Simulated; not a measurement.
# P2Rb2H4O8, PBE: a self-consistent calculation at fixed positions

Program: an electronic-structure code (development build), plane waves with its own PAW datasets. The cell is disordered. It was generated, and needn't be a real material.

## Input

Lengths are in Å, energies in eV and positions fractional. Keys for the starting density, mixing and convergence are left out.

```yaml
crystal:
  lattice:
    - [7.118951, 0.173159, -1.527747]
    - [0.458454, 5.989368, -0.923412]
    - [-0.457803, 0.063299, 5.615913]
  atoms:
    - { symbol: P, position: [0.209354, 0.275293, 0.383624] }
    - { symbol: P, position: [0.773322, 0.250625, 0.498716] }
    - { symbol: Rb, position: [0.555477, 0.762821, 0.271311] }
    - { symbol: Rb, position: [0.125606, 0.83962, 0.615794] }
    - { symbol: H, position: [0.97355, 0.427533, 0.46602] }
    - { symbol: H, position: [0.919356, 0.565909, 0.206634] }
    - { symbol: O, position: [0.467561, 0.100363, 0.897839] }
    - { symbol: O, position: [0.493821, 0.405542, 0.560442] }
    - { symbol: O, position: [0.836385, 0.581047, 0.731313] }
    - { symbol: O, position: [0.747085, 0.088591, 0.030915] }
    - { symbol: H, position: [0.271037, 0.094927, 0.072383] }
    - { symbol: H, position: [0.509788, 0.249582, 0.262054] }
    - { symbol: O, position: [0.100908, 0.472248, 0.904885] }
    - { symbol: O, position: [0.878632, 0.787436, 0.038104] }
    - { symbol: O, position: [0.785762, 0.383569, 0.944053] }
    - { symbol: O, position: [0.032179, 0.206801, 0.993866] }
kpoints:
  mp_grid: { grid: [3, 3, 4], shift: [0.0, 0.0, 0.0] }
magnetization:
  spin_polarized: false
scf:
  occupations: { method: fermi_dirac }
  lower_state_search: "off"
hamiltonian:
  pseudopotentials: { kind: paw }
  xc: pbe
basis:
  ecutwfc: 420
```

## Result

- Free energy: -12616.8849 eV per cell, -788.5553 eV per atom (its zero depends on the PAW datasets)
- Energy extrapolated to zero smearing: -12616.7186 eV per cell
- Valence electrons: 80
- k-points at the start of the run: 19
- Spin: not polarised

Electrons near each atom are the smooth valence density's integral over a sphere (radii in Å: P 1.39, Rb 1.40, H 0.66, O 0.95). The spheres may overlap, only waves up to 11 Å⁻¹ are summed, and the values aren't ionic charges.

| Atom | Electrons |
|---|---|
| P 1 | 3.94 |
| P 2 | 3.92 |
| Rb 3 | 7.46 |
| Rb 4 | 7.47 |
| H 5 | 0.53 |
| H 6 | 0.43 |
| O 7 | 5.25 |
| O 8 | 5.34 |
| O 9 | 5.26 |
| O 10 | 5.18 |
| H 11 | 0.48 |
| H 12 | 0.44 |
| O 13 | 5.22 |
| O 14 | 5.27 |
| O 15 | 5.23 |
| O 16 | 5.26 |

Long-wave Fourier components of the smooth valence density, as its integral over the cell times exp(-iG·r), in electrons:

| h k l | d, Å | Re | Im |
|---|---|---|---|
| 1 0 0 | 6.945 | 7.45 | 11.1 |
| 0 1 0 | 5.987 | -4.14 | -6.97 |
| 0 0 1 | 5.360 | 12.5 | 6.91 |
| 1 0 -1 | 4.951 | 8.22 | 2.25 |
| 1 1 0 | 4.755 | -5.38 | -1.01 |
| 1 -1 0 | 4.342 | -3.82 | -5.22 |
| 0 1 -1 | 4.243 | 3.02 | 0.16 |
| 1 1 -1 | 4.184 | -9.23 | -0.95 |
| 0 1 1 | 3.783 | 8.60 | -12.1 |
| 1 0 1 | 3.772 | 10.4 | 15.9 |
| 1 -1 -1 | 3.529 | -20.9 | 14.0 |
| 2 0 0 | 3.472 | 4.91 | -1.17 |
| 2 0 -1 | 3.366 | 0.54 | 6.26 |
| 1 -1 1 | 3.237 | 6.19 | 0.22 |

This state isn't known to be the ground state.
